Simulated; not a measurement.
# Cs2Gd2Mn2Se6, PBE: a self-consistent calculation at fixed positions

Program: an electronic-structure code (development build), plane waves with its own PAW datasets. The cell is a slab in vacuum. It was generated, and needn't be a real material.

## Input

Lengths are in Å, energies in eV and positions fractional. Keys for the starting density, mixing and convergence are left out.

```yaml
crystal:
  lattice:
    - [8.209466, 0.0, 0.0]
    - [-1.095354, -4.126671, 0.0]
    - [0.0, 0.0, 19.866552]
  atoms:
    - { symbol: Cs, position: [0.524645, 0.251361, 0.059439] }
    - { symbol: Cs, position: [0.469474, 0.730708, 0.344635] }
    - { symbol: Gd, position: [0.001019, 0.005209, 0.206446] }
    - { symbol: Gd, position: [0.978401, 0.971816, 0.484247] }
    - { symbol: Mn, position: [0.080812, 0.567438, 0.056778] }
    - { symbol: Mn, position: [0.899632, 0.446846, 0.337104] }
    - { symbol: Se, position: [0.222256, 0.611063, 0.168104] }
    - { symbol: Se, position: [0.725603, 0.357014, 0.448439] }
    - { symbol: Se, position: [0.743519, 0.358904, 0.231075] }
    - { symbol: Se, position: [0.218558, 0.593088, 0.512971] }
    - { symbol: Se, position: [0.886266, 0.938387, 0.060375] }
    - { symbol: Se, position: [0.085276, 0.043362, 0.343101] }
kpoints:
  mp_grid: { grid: [3, 4, 1], shift: [0.5, 0.5, 0.0] }
magnetization:
  spin_polarized: false
scf:
  occupations: { method: fermi_dirac }
  lower_state_search: "off"
hamiltonian:
  pseudopotentials: { kind: paw }
  xc: pbe
basis:
  ecutwfc: 420
```

## Result

- Free energy: -70612.4193 eV per cell, -5884.3683 eV per atom (its zero depends on the PAW datasets)
- Energy extrapolated to zero smearing: -70611.3653 eV per cell
- Valence electrons: 180
- k-points at the start of the run: 6
- Spin: not polarised

Electrons near each atom are the smooth valence density's integral over a sphere (radii in Å: Cs 1.40, Gd 1.40, Mn 1.40, Se 1.40). The spheres may overlap, only waves up to 11 Å⁻¹ are summed, and the values aren't ionic charges.

| Atom | Electrons |
|---|---|
| Cs 1 | 6.68 |
| Cs 2 | 6.71 |
| Gd 3 | 15.81 |
| Gd 4 | 15.74 |
| Mn 5 | 14.06 |
| Mn 6 | 14.22 |
| Se 7 | 15.05 |
| Se 8 | 14.96 |
| Se 9 | 15.01 |
| Se 10 | 14.88 |
| Se 11 | 14.94 |
| Se 12 | 15.05 |

Long-wave Fourier components of the smooth valence density, as its integral over the cell times exp(-iG·r), in electrons:

| h k l | d, Å | Re | Im |
|---|---|---|---|
| 0 0 1 | 19.867 | -18.7 | -99.4 |
| 0 0 2 | 9.933 | 19.0 | -6.68 |
| 1 0 0 | 7.935 | 68.5 | 5.68 |
| 1 0 1 | 7.369 | 4.81 | -40.4 |
| 1 0 -1 | 7.369 | -13.8 | 35.6 |
| 0 0 3 | 6.622 | -18.4 | -25.1 |
| 1 0 2 | 6.200 | -9.83 | -9.37 |
| 1 0 -2 | 6.200 | 23.4 | -0.51 |
| 1 0 3 | 5.084 | 1.28 | 4.96 |
| 1 0 -3 | 5.084 | -9.22 | 21.8 |
| 0 0 4 | 4.967 | 24.1 | -10.9 |
| 1 0 4 | 4.210 | 2.24 | -0.79 |
| 1 0 -4 | 4.210 | 18.1 | 23.7 |
| 0 1 0 | 4.127 | -9.85 | -0.40 |

This state isn't known to be the ground state.
